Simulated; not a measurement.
# Ti2As4, PBE with spin-orbit coupling: a self-consistent calculation at fixed positions

Program: an electronic-structure code (development build), plane waves with its own PAW datasets. The cell is a known structure type with other elements put in, at an estimated volume. It was generated, and needn't be a real material.

## Input

Lengths are in Å, energies in eV and positions fractional. Keys for the starting density, mixing and convergence are left out.

```yaml
crystal:
  lattice:
    - [4.86274074, 0.0, 0.0]
    - [0.0, 5.92260333, 0.0]
    - [0.0, 0.0, 3.62270764]
  atoms:
    - { symbol: Ti, position: [0.0, 0.0, 0.0], spin: 1, spin_axis: [0.0, 0.0, 1.0] }
    - { symbol: Ti, position: [0.5, 0.5, 0.5], spin: -1, spin_axis: [0.0, 0.0, 1.0] }
    - { symbol: As, position: [0.2017, 0.3691, 0.0] }
    - { symbol: As, position: [0.7983, 0.6309, 0.0] }
    - { symbol: As, position: [0.7017, 0.1309, 0.5] }
    - { symbol: As, position: [0.2983, 0.8691, 0.5] }
kpoints:
  mp_grid: { grid: [4, 3, 5], shift: [0.5, 0.0, 0.5] }
magnetization:
  noncollinear: true
  spin_orbit: true
scf:
  occupations: { method: fermi_dirac, width: 0.0259 }
hamiltonian:
  pseudopotentials: { kind: paw_fr }
  xc: pbe
basis:
  ecutwfc: 420
```

## Result

- Free energy: -24424.5695 eV per cell, -4070.7616 eV per atom (its zero depends on the PAW datasets)
- Energy extrapolated to zero smearing: -24424.5650 eV per cell
- Valence electrons: 84
- k-points at the start of the run: 12
- Spin: spinor wavefunctions, with every site's spin moment under 0.01 μB

Electrons near each atom are the smooth valence density's integral over a sphere (radii in Å: Ti 1.40, As 1.40). The spheres may overlap, only waves up to 11 Å⁻¹ are summed, and the values aren't ionic charges.

| Atom | Electrons |
|---|---|
| Ti 1 | 11.42 |
| Ti 2 | 11.42 |
| As 3 | 14.37 |
| As 4 | 14.37 |
| As 5 | 14.37 |
| As 6 | 14.37 |

Long-wave Fourier components of the smooth valence density, as its integral over the cell times exp(-iG·r), in electrons:

| h k l | d, Å | Re | Im |
|---|---|---|---|
| 1 1 0 | 3.758 | 7.80 | 0.00 |
| 1 -1 0 | 3.758 | 7.80 | 0.00 |
| 0 1 1 | 3.090 | -12.9 | 0.00 |
| 0 1 -1 | 3.090 | -12.9 | 0.00 |
| 0 2 0 | 2.961 | 11.4 | 0.00 |
| 1 0 1 | 2.905 | 26.0 | 0.00 |
| 1 0 -1 | 2.905 | 26.0 | 0.00 |
| 1 1 1 | 2.608 | -25.4 | 0.00 |
| 1 1 -1 | 2.608 | -25.4 | 0.00 |
| 1 -1 1 | 2.608 | 25.4 | 0.00 |
| 1 -1 -1 | 2.608 | 25.4 | 0.00 |
| 1 2 0 | 2.529 | 33.9 | 0.00 |
| 1 -2 0 | 2.529 | -33.9 | 0.00 |
| 2 0 0 | 2.431 | -16.4 | 0.00 |

This state isn't known to be the ground state.
